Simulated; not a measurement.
# PdCoO2, r2SCAN +U: a self-consistent calculation at fixed positions

Program: an electronic-structure code (development build), plane waves with its own PAW datasets. The cell is strained, with displaced atoms. It was generated, and needn't be a real material.

## Input

Lengths are in Å, energies in eV and positions fractional. Keys for the starting density, mixing and convergence are left out.

```yaml
crystal:
  lattice:
    - [1.399235, 2.439391, 0.007659]
    - [-1.41265, 2.447136, 0.010461]
    - [-0.001398, -1.606926, 5.903994]
  atoms:
    - { symbol: Pd, position: [0.014, 0.942573, 0.024337] }
    - { symbol: Co, position: [0.517687, 0.501913, 0.511235] }
    - { symbol: O, position: [0.142244, 0.05455, 0.348813] }
    - { symbol: O, position: [0.884317, 0.920266, 0.673327] }
kpoints:
  mp_grid: { grid: [7, 7, 3], shift: [0.5, 0.5, 0.0] }
magnetization:
  spin_polarized: true
  magnetic_field: -10.38
scf:
  occupations: { method: fermi_dirac }
hamiltonian:
  pseudopotentials: { kind: paw }
  xc: r2scan
  hubbard:
    projectors: all-electron-ortho-atomic
    sites: [{ species: Co, l: d, u_eff: 4.08 }]
basis:
  ecutwfc: 500
```

## Result

- Free energy: -13251.1577 eV per cell, -3312.7894 eV per atom (its zero depends on the PAW datasets)
- Energy extrapolated to zero smearing: -13251.1524 eV per cell
- Valence electrons: 47
- k-points at the start of the run: 74
- Spin: collinear, with every site's spin moment under 0.01 μB

Electrons near each atom are the smooth valence density's integral over a sphere (radii in Å: Pd 1.40, Co 1.39, O 0.95). The spheres may overlap, only waves up to 11 Å⁻¹ are summed, and the values aren't ionic charges.

| Atom | Electrons |
|---|---|
| Pd 1 | 17.47 |
| Co 2 | 18.21 |
| O 3 | 5.87 |
| O 4 | 5.80 |

Eigenvalues of the Hubbard occupation matrices (spin up; spin down):

- Co 2 3d: 0.31 0.34 0.99 0.99 0.99; 0.31 0.34 0.99 0.99 0.99

Long-wave Fourier components of the smooth valence density, as its integral over the cell times exp(-iG·r), in electrons:

| h k l | d, Å | Re | Im |
|---|---|---|---|
| 0 0 1 | 5.910 | -5.49 | -0.91 |
| 0 0 2 | 2.955 | 19.3 | -4.68 |
| 0 1 0 | 2.422 | 4.64 | 4.00 |
| 1 1 -1 | 2.418 | 2.26 | 4.76 |
| 1 0 0 | 2.409 | 3.55 | -0.04 |
| 1 1 0 | 2.360 | 22.0 | 1.11 |
| 0 1 -1 | 2.352 | 17.8 | 4.99 |
| 1 0 -1 | 2.344 | 21.7 | 0.13 |
| 0 1 1 | 2.144 | 12.6 | 0.78 |
| 1 0 1 | 2.134 | 11.4 | -2.79 |
| 1 1 -2 | 2.133 | 10.4 | 3.73 |
| 1 1 1 | 2.019 | -7.97 | 3.20 |
| 0 1 -2 | 2.007 | -8.21 | 2.38 |
| 1 0 -2 | 2.003 | -8.08 | 1.01 |

This state isn't known to be the ground state.
